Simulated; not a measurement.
# CdHg2MoRh6Sr2, PBE: a self-consistent calculation at fixed positions

Program: an electronic-structure code (development build), plane waves with its own PAW datasets. The cell is a stack of two films. It was generated, and needn't be a real material.

## Input

Lengths are in Å, energies in eV and positions fractional. Keys for the starting density, mixing and convergence are left out.

```yaml
crystal:
  lattice:
    - [4.202461, -0.012123, 0.001497]
    - [0.012257, -4.421545, -0.04657]
    - [0.004669, 0.143607, 13.417374]
  atoms:
    - { symbol: Cd, position: [0.442237, 0.350275, 0.251487] }
    - { symbol: Hg, position: [0.908012, 0.872631, 0.254634] }
    - { symbol: Hg, position: [0.92485, 0.369091, 0.071242] }
    - { symbol: Mo, position: [0.427537, 0.850786, 0.086933] }
    - { symbol: Rh, position: [0.107269, 0.719091, 0.577999] }
    - { symbol: Rh, position: [0.095717, 0.74016, 0.900325] }
    - { symbol: Rh, position: [0.608989, 0.210508, 0.583637] }
    - { symbol: Rh, position: [0.592128, 0.253224, 0.906164] }
    - { symbol: Rh, position: [0.088964, 0.223832, 0.427458] }
    - { symbol: Rh, position: [0.08489, 0.24498, 0.752421] }
    - { symbol: Sr, position: [0.60841, 0.728787, 0.418699] }
    - { symbol: Sr, position: [0.601082, 0.706151, 0.751695] }
kpoints:
  mp_grid: { grid: [4, 4, 2], shift: [0.5, 0.5, 0.0] }
magnetization:
  spin_polarized: false
scf:
  occupations: { method: fermi_dirac, width: 0.0125 }
  lower_state_search: "off"
hamiltonian:
  pseudopotentials: { kind: paw }
  xc: pbe
basis:
  ecutwfc: 420
```

## Result

- Free energy: -86336.3639 eV per cell, -7194.6970 eV per atom (its zero depends on the PAW datasets)
- Energy extrapolated to zero smearing: -86336.3586 eV per cell
- Valence electrons: 196
- k-points at the start of the run: 16
- Spin: not polarised

Electrons near each atom are the smooth valence density's integral over a sphere (radii in Å: Cd 1.40, Hg 1.40, Mo 1.40, Rh 1.40, Sr 1.40). The spheres may overlap, only waves up to 11 Å⁻¹ are summed, and the values aren't ionic charges.

| Atom | Electrons |
|---|---|
| Cd 1 | 18.79 |
| Hg 2 | 18.70 |
| Hg 3 | 18.62 |
| Mo 4 | 12.16 |
| Rh 5 | 15.93 |
| Rh 6 | 15.95 |
| Rh 7 | 15.91 |
| Rh 8 | 15.95 |
| Rh 9 | 16.07 |
| Rh 10 | 15.96 |
| Sr 11 | 8.33 |
| Sr 12 | 8.28 |

Long-wave Fourier components of the smooth valence density, as its integral over the cell times exp(-iG·r), in electrons:

| h k l | d, Å | Re | Im |
|---|---|---|---|
| 0 0 1 | 13.415 | 3.74 | -5.21 |
| 0 0 2 | 6.708 | -2.30 | -0.91 |
| 0 0 3 | 4.472 | -7.24 | 19.4 |
| 0 1 0 | 4.421 | -3.71 | -18.9 |
| 0 1 -1 | 4.225 | -9.11 | 3.86 |
| 1 0 0 | 4.202 | 15.2 | -0.66 |
| 0 1 1 | 4.172 | -5.56 | -0.03 |
| 1 0 1 | 4.011 | 3.50 | 9.46 |
| 1 0 -1 | 4.009 | -7.01 | 0.70 |
| 0 1 -2 | 3.728 | -5.31 | -1.71 |
| 0 1 2 | 3.656 | -0.50 | 3.53 |
| 1 0 2 | 3.562 | 8.44 | 3.28 |
| 1 0 -2 | 3.560 | 0.12 | -2.29 |
| 0 0 4 | 3.354 | 3.68 | -12.9 |

This state isn't known to be the ground state.
